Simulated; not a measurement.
# GaRh, r2SCAN: a self-consistent calculation at fixed positions

Program: an electronic-structure code (development build), plane waves with its own PAW datasets. The cell matches entry 1540930 of the Crystallography Open Database, at 1.005 times its volume per atom.

## Input

Lengths are in Å, energies in eV and positions fractional. Keys for the starting density, mixing and convergence are left out.

```yaml
crystal:
  lattice:
    - [3.007985, 0.0, 0.0]
    - [0.0, 3.007985, 0.0]
    - [0.0, 0.0, 3.007985]
  atoms:
    - { symbol: Ga, position: [0.0, 0.0, 0.0] }
    - { symbol: Rh, position: [0.5, 0.5, 0.5] }
kpoints:
  mp_grid: { grid: [6, 6, 6], shift: [0.5, 0.5, 0.5] }
magnetization:
  spin_polarized: false
scf:
  occupations: { method: fermi_dirac }
  lower_state_search: "off"
hamiltonian:
  pseudopotentials: { kind: paw }
  xc: r2scan
basis:
  ecutwfc: 500
```

## Result

- Free energy: -10206.9935 eV per cell, -5103.4968 eV per atom (its zero depends on the PAW datasets)
- Energy extrapolated to zero smearing: -10206.9804 eV per cell
- Valence electrons: 30
- k-points at the start of the run: 10
- Spin: not polarised

Electrons near each atom are the smooth valence density's integral over a sphere (radii in Å: Ga 1.40, Rh 1.40). The spheres may overlap, only waves up to 11 Å⁻¹ are summed, and the values aren't ionic charges.

| Atom | Electrons |
|---|---|
| Ga 1 | 12.40 |
| Rh 2 | 16.57 |

Long-wave Fourier components of the smooth valence density, as its integral over the cell times exp(-iG·r), in electrons:

| h k l | d, Å | Re | Im |
|---|---|---|---|
| 0 0 1 | 3.008 | -1.69 | 0.00 |
| 0 1 0 | 3.008 | -1.69 | 0.00 |
| 1 0 0 | 3.008 | -1.69 | 0.00 |
| 0 1 1 | 2.127 | 14.6 | 0.00 |
| 0 1 -1 | 2.127 | 14.6 | 0.00 |
| 1 0 1 | 2.127 | 14.6 | 0.00 |
| 1 0 -1 | 2.127 | 14.6 | 0.00 |
| 1 1 0 | 2.127 | 14.6 | 0.00 |
| 1 -1 0 | 2.127 | 14.6 | 0.00 |
| 1 1 1 | 1.737 | 0.96 | 0.00 |
| 1 1 -1 | 1.737 | 0.96 | 0.00 |
| 1 -1 1 | 1.737 | 0.96 | 0.00 |
| 1 -1 -1 | 1.737 | 0.96 | 0.00 |
| 0 0 2 | 1.504 | 9.20 | 0.00 |

This state isn't known to be the ground state.
